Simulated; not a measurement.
# In8NiLa2, PBE: a self-consistent calculation at fixed positions

Program: an electronic-structure code (development build), plane waves with its own PAW datasets. The cell is a crystal's, with a point defect. It was generated, and needn't be a real material.

## Input

Lengths are in Å, energies in eV and positions fractional. Keys for the starting density, mixing and convergence are left out.

```yaml
crystal:
  lattice:
    - [4.60478, 0.007033, 0.014615]
    - [2.289135, -8.61718, 0.014685]
    - [-0.023546, 0.006307, -7.298995]
  atoms:
    - { symbol: In, position: [0.499423, 0.023997, 0.990941] }
    - { symbol: In, position: [0.491526, 0.004929, 0.510878] }
    - { symbol: Ni, position: [0.787628, 0.446373, 0.76031] }
    - { symbol: In, position: [0.304956, 0.360676, 0.944691] }
    - { symbol: In, position: [0.6895, 0.612686, 0.451533] }
    - { symbol: In, position: [0.685515, 0.621078, 0.05293] }
    - { symbol: In, position: [0.315199, 0.380283, 0.557134] }
    - { symbol: La, position: [0.117324, 0.789696, 0.744505] }
    - { symbol: La, position: [0.902006, 0.232851, 0.248232] }
    - { symbol: In, position: [0.912995, 0.146299, 0.757092] }
    - { symbol: In, position: [0.054261, 0.861753, 0.255891] }
kpoints:
  mp_grid: { grid: [4, 2, 3], shift: [0.5, 0.0, 0.5] }
magnetization:
  spin_polarized: false
scf:
  occupations: { method: fermi_dirac }
  lower_state_search: "off"
hamiltonian:
  pseudopotentials: { kind: paw }
  xc: pbe
basis:
  ecutwfc: 420
```

## Result

- Free energy: -63126.2278 eV per cell, -5738.7480 eV per atom (its zero depends on the PAW datasets)
- Energy extrapolated to zero smearing: -63126.1385 eV per cell
- Valence electrons: 144
- k-points at the start of the run: 12
- Spin: not polarised

Electrons near each atom are the smooth valence density's integral over a sphere (radii in Å: In 1.40, Ni 1.38, La 1.40). The spheres may overlap, only waves up to 11 Å⁻¹ are summed, and the values aren't ionic charges.

| Atom | Electrons |
|---|---|
| In 1 | 11.46 |
| In 2 | 11.43 |
| Ni 3 | 17.56 |
| In 4 | 11.54 |
| In 5 | 11.46 |
| In 6 | 11.44 |
| In 7 | 11.49 |
| La 8 | 8.19 |
| La 9 | 8.18 |
| In 10 | 11.56 |
| In 11 | 11.39 |

Long-wave Fourier components of the smooth valence density, as its integral over the cell times exp(-iG·r), in electrons:

| h k l | d, Å | Re | Im |
|---|---|---|---|
| 0 1 0 | 8.621 | -8.39 | -9.87 |
| 0 0 1 | 7.299 | 0.93 | 19.3 |
| 0 1 -1 | 5.575 | -16.8 | 10.4 |
| 0 1 1 | 5.566 | 17.2 | -16.8 |
| 1 0 0 | 4.452 | -2.90 | 15.8 |
| 1 1 0 | 4.445 | -5.43 | -15.1 |
| 0 2 0 | 4.310 | 16.1 | 8.13 |
| 1 0 -1 | 3.811 | 4.84 | 0.44 |
| 1 1 -1 | 3.808 | -6.08 | -1.67 |
| 1 0 1 | 3.791 | -3.92 | 2.56 |
| 1 1 1 | 3.785 | 3.13 | 0.85 |
| 0 2 -1 | 3.714 | 4.71 | -13.9 |
| 0 2 1 | 3.709 | -9.72 | 9.12 |
| 0 0 2 | 3.649 | 2.08 | 2.10 |

This state isn't known to be the ground state.
